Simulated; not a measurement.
# S4LuIn2, HSE06: a self-consistent calculation at fixed positions

Program: an electronic-structure code (development build), plane waves with its own PAW datasets. The cell is a known structure type with other elements put in, then strained and with its atoms displaced. It was generated, and needn't be a real material.

## Input

Lengths are in Å, energies in eV and positions fractional. Keys for the starting density, mixing and convergence are left out.

```yaml
crystal:
  lattice:
    - [3.955587, -0.010063, -0.018796]
    - [-1.986508, 3.454551, 0.00892]
    - [-2.04101, 1.153101, 12.631506]
  atoms:
    - { symbol: S, position: [0.359736, 0.484438, 0.368151] }
    - { symbol: S, position: [0.282338, 0.690333, 0.884677] }
    - { symbol: S, position: [0.882611, 0.144363, 0.632901] }
    - { symbol: S, position: [0.012981, 0.91852, 0.118884] }
    - { symbol: Lu, position: [0.45004, 0.602168, 0.191824] }
    - { symbol: In, position: [0.207451, 0.864467, 0.48272] }
    - { symbol: In, position: [0.91855, 0.08277, 0.815003] }
kpoints:
  mp_grid: { grid: [4, 3, 1], shift: [0, 0, 0] }
magnetization:
  spin_polarized: false
scf:
  occupations: { method: fermi_dirac, width: 0.0251 }
hamiltonian:
  pseudopotentials: { kind: paw }
  xc: hse06
basis:
  ecutwfc: 420
```

## Result

The hybrid ran on the mesh above. Its free energy and density were then corrected to a 5×5×2 mesh, by adding the change that a PBE run showed between the two meshes.

- Free energy: -29550.6284 eV per cell, -4221.5183 eV per atom (its zero depends on the PAW datasets)
- Valence electrons: 75
- k-points at the start of the run: 7
- Spin: not polarised

Electrons near each atom are the smooth valence density's integral over a sphere (radii in Å: S 1.32, Lu 1.40, In 1.40). The spheres may overlap, only waves up to 11 Å⁻¹ are summed, and the values aren't ionic charges.

| Atom | Electrons |
|---|---|
| S 1 | 5.54 |
| S 2 | 5.45 |
| S 3 | 5.33 |
| S 4 | 5.66 |
| Lu 5 | 23.30 |
| In 6 | 11.29 |
| In 7 | 11.65 |

Long-wave Fourier components of the smooth valence density, as its integral over the cell times exp(-iG·r), in electrons:

| h k l | d, Å | Re | Im |
|---|---|---|---|
| 0 0 1 | 12.622 | 1.96 | -12.6 |
| 0 0 2 | 6.311 | -13.4 | -4.68 |
| 0 0 3 | 4.207 | -33.8 | 3.07 |
| 0 1 0 | 3.435 | -1.65 | 15.1 |
| 1 -1 -1 | 3.427 | 4.99 | 22.6 |
| 1 0 0 | 3.408 | -5.06 | -13.5 |
| 0 1 1 | 3.393 | 9.69 | 22.3 |
| 1 -1 0 | 3.379 | 12.4 | 20.5 |
| 1 0 -1 | 3.374 | 7.51 | -18.0 |
| 0 1 -1 | 3.241 | -20.7 | -19.0 |
| 1 -1 -2 | 3.241 | -18.8 | -15.0 |
| 1 0 1 | 3.211 | -14.8 | 27.6 |
| 0 0 4 | 3.155 | -2.91 | 13.4 |
| 0 1 2 | 3.139 | 16.5 | 8.43 |

This state isn't known to be the ground state.
